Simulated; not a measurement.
# O6WBa2Os, r2SCAN: a self-consistent calculation at fixed positions

Program: an electronic-structure code (development build), plane waves with its own PAW datasets. The cell is a known structure type with other elements put in, then strained and with its atoms displaced. It was generated, and needn't be a real material.

## Input

Lengths are in Å, energies in eV and positions fractional. Keys for the starting density, mixing and convergence are left out.

```yaml
crystal:
  lattice:
    - [0.016819, 5.682967, -0.020635]
    - [5.625215, 0.016819, -0.066572]
    - [2.868415, 2.864585, -4.137241]
  atoms:
    - { symbol: O, position: [0.22293, 0.286476, 0.992899] }
    - { symbol: O, position: [0.292923, 0.774764, 0.988441] }
    - { symbol: O, position: [0.78073, 0.764601, 0.941647] }
    - { symbol: O, position: [0.693061, 0.219442, 0.987384] }
    - { symbol: O, position: [0.213201, 0.289133, 0.516134] }
    - { symbol: O, position: [0.762553, 0.738729, 0.474849] }
    - { symbol: W, position: [0.503236, 0.505559, 0.019613] }
    - { symbol: Ba, position: [0.734692, 0.214007, 0.521928] }
    - { symbol: Ba, position: [0.244776, 0.729727, 0.511812] }
    - { symbol: Os, position: [0.032929, 0.992184, 0.974463] }
kpoints:
  mp_grid: { grid: [4, 4, 5], shift: [0.5, 0.0, 0.5] }
magnetization:
  spin_polarized: false
scf:
  occupations: { method: fermi_dirac }
  lower_state_search: "off"
hamiltonian:
  pseudopotentials: { kind: paw }
  xc: r2scan
basis:
  ecutwfc: 500
```

## Result

- Free energy: -37140.8785 eV per cell, -3714.0879 eV per atom (its zero depends on the PAW datasets)
- Energy extrapolated to zero smearing: -37140.8566 eV per cell
- Valence electrons: 86
- k-points at the start of the run: 40
- Spin: not polarised

Electrons near each atom are the smooth valence density's integral over a sphere (radii in Å: O 0.95, W 1.40, Ba 1.40, Os 1.40). The spheres may overlap, only waves up to 11 Å⁻¹ are summed, and the values aren't ionic charges.

| Atom | Electrons |
|---|---|
| O 1 | 5.74 |
| O 2 | 5.87 |
| O 3 | 5.84 |
| O 4 | 5.74 |
| O 5 | 5.82 |
| O 6 | 5.72 |
| W 7 | 13.02 |
| Ba 8 | 7.48 |
| Ba 9 | 7.48 |
| Os 10 | 15.33 |

Long-wave Fourier components of the smooth valence density, as its integral over the cell times exp(-iG·r), in electrons:

| h k l | d, Å | Re | Im |
|---|---|---|---|
| 0 1 1 | 4.687 | 4.24 | 3.86 |
| 1 0 1 | 4.684 | -1.20 | 0.39 |
| 1 0 0 | 4.653 | 1.72 | -2.35 |
| 0 1 0 | 4.586 | 2.09 | 1.33 |
| 0 0 1 | 4.093 | 20.0 | 4.41 |
| 1 1 1 | 4.009 | 18.9 | -1.94 |
| 1 -1 0 | 3.986 | 19.1 | 1.24 |
| 1 1 2 | 2.896 | 12.2 | -1.23 |
| 1 -1 -1 | 2.872 | 12.4 | -3.67 |
| 2 0 1 | 2.841 | 14.3 | -4.33 |
| 1 -1 1 | 2.839 | 12.4 | -2.40 |
| 1 1 0 | 2.833 | 11.4 | 1.79 |
| 0 2 1 | 2.812 | 12.0 | 1.27 |
| 0 1 2 | 2.478 | -3.46 | 3.87 |

This state isn't known to be the ground state.
